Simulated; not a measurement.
# B3Nb3Fe3, a composed functional: a self-consistent calculation at fixed positions

Program: an electronic-structure code (development build), plane waves with its own PAW datasets. The cell is disordered. It was generated, and needn't be a real material.

## Input

Lengths are in Å, energies in eV and positions fractional. Keys for the starting density, mixing and convergence are left out.

```yaml
crystal:
  lattice:
    - [5.076136, 0.316542, -1.268285]
    - [0.072892, 4.2773, 0.624656]
    - [1.191139, -0.150327, 4.747]
  atoms:
    - { symbol: B, position: [0.005703, 0.66923, 0.978245] }
    - { symbol: Nb, position: [0.548647, 0.52397, 0.181866] }
    - { symbol: Nb, position: [0.096358, 0.461851, 0.403668] }
    - { symbol: Nb, position: [0.80378, 0.985942, 0.350036] }
    - { symbol: Fe, position: [0.250407, 0.998043, 0.079881] }
    - { symbol: Fe, position: [0.757347, 0.45439, 0.744867] }
    - { symbol: Fe, position: [0.438213, 0.12603, 0.652487] }
    - { symbol: B, position: [0.751205, 0.927584, 0.861294] }
    - { symbol: B, position: [0.426676, 0.669963, 0.589142] }
kpoints:
  mp_grid: { grid: [4, 4, 4], shift: [0.0, 0.0, 0.0] }
magnetization:
  spin_polarized: false
scf:
  occupations: { method: fermi_dirac, width: 0.0332 }
  lower_state_search: "off"
hamiltonian:
  pseudopotentials: { kind: paw }
  xc: { exchange: { rpw86: 0.86, b88: 0.14 }, correlation: pbe }
basis:
  ecutwfc: 420
```

## Result

- Free energy: -27746.2455 eV per cell, -3082.9162 eV per atom (its zero depends on the PAW datasets)
- Energy extrapolated to zero smearing: -27746.2298 eV per cell
- Valence electrons: 96
- k-points at the start of the run: 36
- Spin: not polarised

Electrons near each atom are the smooth valence density's integral over a sphere (radii in Å: B 1.15, Nb 1.40, Fe 1.40). The spheres may overlap, only waves up to 11 Å⁻¹ are summed, and the values aren't ionic charges.

| Atom | Electrons |
|---|---|
| B 1 | 3.05 |
| Nb 2 | 11.76 |
| Nb 3 | 11.91 |
| Nb 4 | 11.73 |
| Fe 5 | 15.91 |
| Fe 6 | 16.53 |
| Fe 7 | 16.38 |
| B 8 | 3.03 |
| B 9 | 3.02 |

Long-wave Fourier components of the smooth valence density, as its integral over the cell times exp(-iG·r), in electrons:

| h k l | d, Å | Re | Im |
|---|---|---|---|
| 1 0 0 | 5.237 | -10.2 | 2.78 |
| 0 0 1 | 4.865 | -4.42 | -0.94 |
| 0 1 0 | 4.292 | 0.87 | -8.60 |
| 1 0 -1 | 3.574 | 9.40 | 1.83 |
| 1 0 1 | 3.554 | -10.2 | -15.1 |
| 0 1 1 | 3.417 | 15.3 | 2.59 |
| 1 1 0 | 3.389 | -6.74 | -10.5 |
| 1 -1 0 | 3.254 | -3.32 | -21.7 |
| 0 1 -1 | 3.050 | -4.09 | 12.0 |
| 1 1 1 | 2.901 | 15.7 | -25.2 |
| 1 -1 -1 | 2.824 | -12.0 | -0.57 |
| 1 1 -1 | 2.675 | 5.20 | -7.08 |
| 2 0 0 | 2.619 | -10.6 | 4.07 |
| 1 -1 1 | 2.599 | 23.5 | -22.6 |

This state isn't known to be the ground state.
